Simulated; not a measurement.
# Zn8Ni2BaC2, r2SCAN: a self-consistent calculation at fixed positions

Program: an electronic-structure code (development build), plane waves with its own PAW datasets. The cell is a known structure type with other elements put in, at an estimated volume. It was generated, and needn't be a real material.

## Input

Lengths are in Å, energies in eV and positions fractional. Keys for the starting density, mixing and convergence are left out.

```yaml
crystal:
  lattice:
    - [2.535769, 4.392078, 0.0]
    - [-2.535769, 4.392078, 0.0]
    - [0.0, -2.928052, 8.196524]
  atoms:
    - { symbol: Zn, position: [0.56087, 0.24037, 0.65541] }
    - { symbol: Zn, position: [0.85417, 0.56087, 0.65541] }
    - { symbol: Zn, position: [0.24037, 0.85417, 0.65541] }
    - { symbol: Zn, position: [0.43913, 0.75963, 0.34459] }
    - { symbol: Zn, position: [0.14583, 0.43913, 0.34459] }
    - { symbol: Zn, position: [0.75963, 0.14583, 0.34459] }
    - { symbol: Ni, position: [0.16894, 0.16894, 0.50682] }
    - { symbol: Ni, position: [0.83106, 0.83106, 0.49318] }
    - { symbol: Ba, position: [0.0, 0.0, 0.0] }
    - { symbol: C, position: [0.57333, 0.57343, 0.72009] }
    - { symbol: C, position: [0.42667, 0.42657, 0.27991] }
    - { symbol: Zn, position: [0.63793, 0.63803, 0.91389] }
    - { symbol: Zn, position: [0.36207, 0.36197, 0.08611] }
kpoints:
  mp_grid: { grid: [4, 4, 3], shift: [0.5, 0.5, 0.5] }
magnetization:
  spin_polarized: false
scf:
  occupations: { method: fermi_dirac, width: 0.0483 }
  lower_state_search: "off"
hamiltonian:
  pseudopotentials: { kind: paw }
  xc: r2scan
basis:
  ecutwfc: 500
```

## Result

- Free energy: -44745.4696 eV per cell, -3441.9592 eV per atom (its zero depends on the PAW datasets)
- Energy extrapolated to zero smearing: -44745.4478 eV per cell
- Valence electrons: 150
- k-points at the start of the run: 24
- Spin: not polarised

Electrons near each atom are the smooth valence density's integral over a sphere (radii in Å: Zn 1.40, Ni 1.38, Ba 1.40, C 1.06). The spheres may overlap, only waves up to 11 Å⁻¹ are summed, and the values aren't ionic charges.

| Atom | Electrons |
|---|---|
| Zn 1 | 12.46 |
| Zn 2 | 12.46 |
| Zn 3 | 12.46 |
| Zn 4 | 12.46 |
| Zn 5 | 12.46 |
| Zn 6 | 12.46 |
| Ni 7 | 18.56 |
| Ni 8 | 18.56 |
| Ba 9 | 7.52 |
| C 10 | 5.06 |
| C 11 | 5.06 |
| Zn 12 | 12.24 |
| Zn 13 | 12.24 |

Long-wave Fourier components of the smooth valence density, as its integral over the cell times exp(-iG·r), in electrons:

| h k l | d, Å | Re | Im |
|---|---|---|---|
| 0 0 1 | 8.197 | -46.2 | 0.00 |
| 0 1 0 | 4.324 | -2.78 | 0.00 |
| 1 0 0 | 4.324 | -2.79 | 0.00 |
| 1 1 -1 | 4.324 | -2.78 | 0.00 |
| 0 1 -1 | 4.136 | -4.80 | 0.00 |
| 1 0 -1 | 4.136 | -4.82 | 0.00 |
| 1 1 0 | 4.136 | -4.81 | 0.00 |
| 0 0 2 | 4.098 | 17.8 | 0.00 |
| 0 1 1 | 3.574 | -27.7 | 0.00 |
| 1 0 1 | 3.574 | -27.7 | 0.00 |
| 1 1 -2 | 3.574 | -27.7 | 0.00 |
| 0 1 -2 | 3.276 | 29.0 | 0.00 |
| 1 0 -2 | 3.276 | 29.0 | 0.00 |
| 1 1 1 | 3.276 | 28.9 | 0.00 |

This state isn't known to be the ground state.
